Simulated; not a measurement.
# As4Ag2Nd2, r2SCAN +U: a self-consistent calculation at fixed positions

Program: an electronic-structure code (development build), plane waves with its own PAW datasets. The cell matches entry 1509202 of the Crystallography Open Database, at 1.012 times its volume per atom.

## Input

Lengths are in Å, energies in eV and positions fractional. Keys for the starting density, mixing and convergence are left out.

```yaml
crystal:
  lattice:
    - [4.027745, 0.0, 0.0]
    - [0.0, 4.067399, 0.0]
    - [0.0, 0.0, 10.54215]
  atoms:
    - { symbol: As, position: [0.25, 0.25, 0.1793] }
    - { symbol: As, position: [0.75, 0.75, 0.8207] }
    - { symbol: Ag, position: [0.25, 0.75, 0.0001] }
    - { symbol: Ag, position: [0.75, 0.25, 0.9999] }
    - { symbol: Nd, position: [0.25, 0.25, 0.7301] }
    - { symbol: Nd, position: [0.75, 0.75, 0.2699] }
    - { symbol: As, position: [0.25, 0.75, 0.4955] }
    - { symbol: As, position: [0.75, 0.25, 0.5045] }
kpoints:
  mp_grid: { grid: [5, 5, 2], shift: [0.0, 0.0, 0.5] }
magnetization:
  spin_polarized: false
scf:
  occupations: { method: gaussian, width: 0.2275 }
hamiltonian:
  pseudopotentials: { kind: paw }
  xc: r2scan
  hubbard:
    projectors: all-electron-ortho-atomic
    sites: [{ species: Nd, l: f, u_eff: 4.52 }]
basis:
  ecutwfc: 500
```

## Result

- Free energy: -49354.3096 eV per cell, -6169.2887 eV per atom (its zero depends on the PAW datasets)
- Energy extrapolated to zero smearing: -49354.2065 eV per cell
- Valence electrons: 126
- k-points at the start of the run: 25 (the crystal's symmetry wasn't imposed)
- Spin: not polarised

Electrons near each atom are the smooth valence density's integral over a sphere (radii in Å: As 1.40, Ag 1.40, Nd 1.40). The spheres may overlap, only waves up to 11 Å⁻¹ are summed, and the values aren't ionic charges.

| Atom | Electrons |
|---|---|
| As 1 | 14.18 |
| As 2 | 14.18 |
| Ag 3 | 18.15 |
| Ag 4 | 18.15 |
| Nd 5 | 11.52 |
| Nd 6 | 11.52 |
| As 7 | 13.93 |
| As 8 | 13.93 |

Eigenvalues of the Hubbard occupation matrices (for one spin):

- Nd 5 4f: 0.01 0.01 0.01 0.01 0.01 0.64 0.99
- Nd 6 4f: 0.01 0.01 0.01 0.01 0.01 0.64 0.99

Long-wave Fourier components of the smooth valence density, as its integral over the cell times exp(-iG·r), in electrons:

| h k l | d, Å | Re | Im |
|---|---|---|---|
| 0 0 1 | 10.542 | 16.9 | 0.00 |
| 0 0 2 | 5.271 | 21.9 | 0.00 |
| 0 1 1 | 3.795 | -3.60 | 0.00 |
| 0 1 -1 | 3.795 | 3.60 | 0.00 |
| 1 0 1 | 3.763 | -5.01 | 0.00 |
| 1 0 -1 | 3.763 | 5.01 | 0.00 |
| 0 0 3 | 3.514 | -9.77 | 0.00 |
| 0 1 2 | 3.220 | -21.1 | 0.00 |
| 0 1 -2 | 3.220 | 21.1 | 0.00 |
| 1 0 2 | 3.200 | -18.7 | 0.00 |
| 1 0 -2 | 3.200 | 18.7 | 0.00 |
| 1 1 0 | 2.862 | 12.2 | 0.00 |
| 1 -1 0 | 2.862 | -12.2 | 0.00 |
| 1 1 1 | 2.762 | -1.98 | 0.02 |

This state isn't known to be the ground state.
